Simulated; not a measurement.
# AuIr3N, r2SCAN: a self-consistent calculation at fixed positions

Program: an electronic-structure code (development build), plane waves with its own PAW datasets. The cell is a known structure type with other elements put in, then strained and with its atoms displaced. It was generated, and needn't be a real material.

## Input

Lengths are in Å, energies in eV and positions fractional. Keys for the starting density, mixing and convergence are left out.

```yaml
crystal:
  lattice:
    - [3.91944, 0.02656, -0.006617]
    - [0.02656, 3.953738, -0.041625]
    - [-0.006617, -0.041625, 3.87115]
  atoms:
    - { symbol: Au, position: [0.980115, 0.007009, 0.013908] }
    - { symbol: Ir, position: [0.022493, 0.459756, 0.465692] }
    - { symbol: Ir, position: [0.4132, 0.977154, 0.547268] }
    - { symbol: Ir, position: [0.456513, 0.503248, 0.990413] }
    - { symbol: "N", position: [0.447854, 0.483946, 0.486418] }
kpoints:
  mp_grid: { grid: [5, 5, 5], shift: [0.5, 0.0, 0.5] }
magnetization:
  spin_polarized: false
scf:
  occupations: { method: fermi_dirac }
  lower_state_search: "off"
hamiltonian:
  pseudopotentials: { kind: paw }
  xc: r2scan
basis:
  ecutwfc: 500
```

## Result

- Free energy: -49386.8420 eV per cell, -9877.3684 eV per atom (its zero depends on the PAW datasets)
- Energy extrapolated to zero smearing: -49386.7792 eV per cell
- Valence electrons: 75
- k-points at the start of the run: 63
- Spin: not polarised

Electrons near each atom are the smooth valence density's integral over a sphere (radii in Å: Au 1.40, Ir 1.40, N 1.02). The spheres may overlap, only waves up to 11 Å⁻¹ are summed, and the values aren't ionic charges.

| Atom | Electrons |
|---|---|
| Au 1 | 18.39 |
| Ir 2 | 17.21 |
| Ir 3 | 16.79 |
| Ir 4 | 16.79 |
| N 5 | 5.92 |

Long-wave Fourier components of the smooth valence density, as its integral over the cell times exp(-iG·r), in electrons:

| h k l | d, Å | Re | Im |
|---|---|---|---|
| 0 1 0 | 3.953 | -1.56 | -2.07 |
| 1 0 0 | 3.919 | 0.32 | -10.9 |
| 0 0 1 | 3.870 | -1.07 | 0.15 |
| 1 1 0 | 2.802 | 6.29 | -2.44 |
| 0 1 -1 | 2.795 | 5.58 | -2.37 |
| 1 -1 0 | 2.765 | 5.50 | 5.15 |
| 1 0 -1 | 2.758 | 2.08 | 11.2 |
| 1 0 1 | 2.749 | 4.64 | 0.26 |
| 0 1 1 | 2.737 | 3.61 | 4.27 |
| 1 1 -1 | 2.289 | 24.3 | 7.16 |
| 1 -1 1 | 2.263 | 26.7 | 1.80 |
| 1 1 1 | 2.251 | 26.1 | 5.74 |
| 1 -1 -1 | 2.236 | 23.3 | 3.83 |
| 0 2 0 | 1.976 | 24.8 | 3.89 |

This state isn't known to be the ground state.
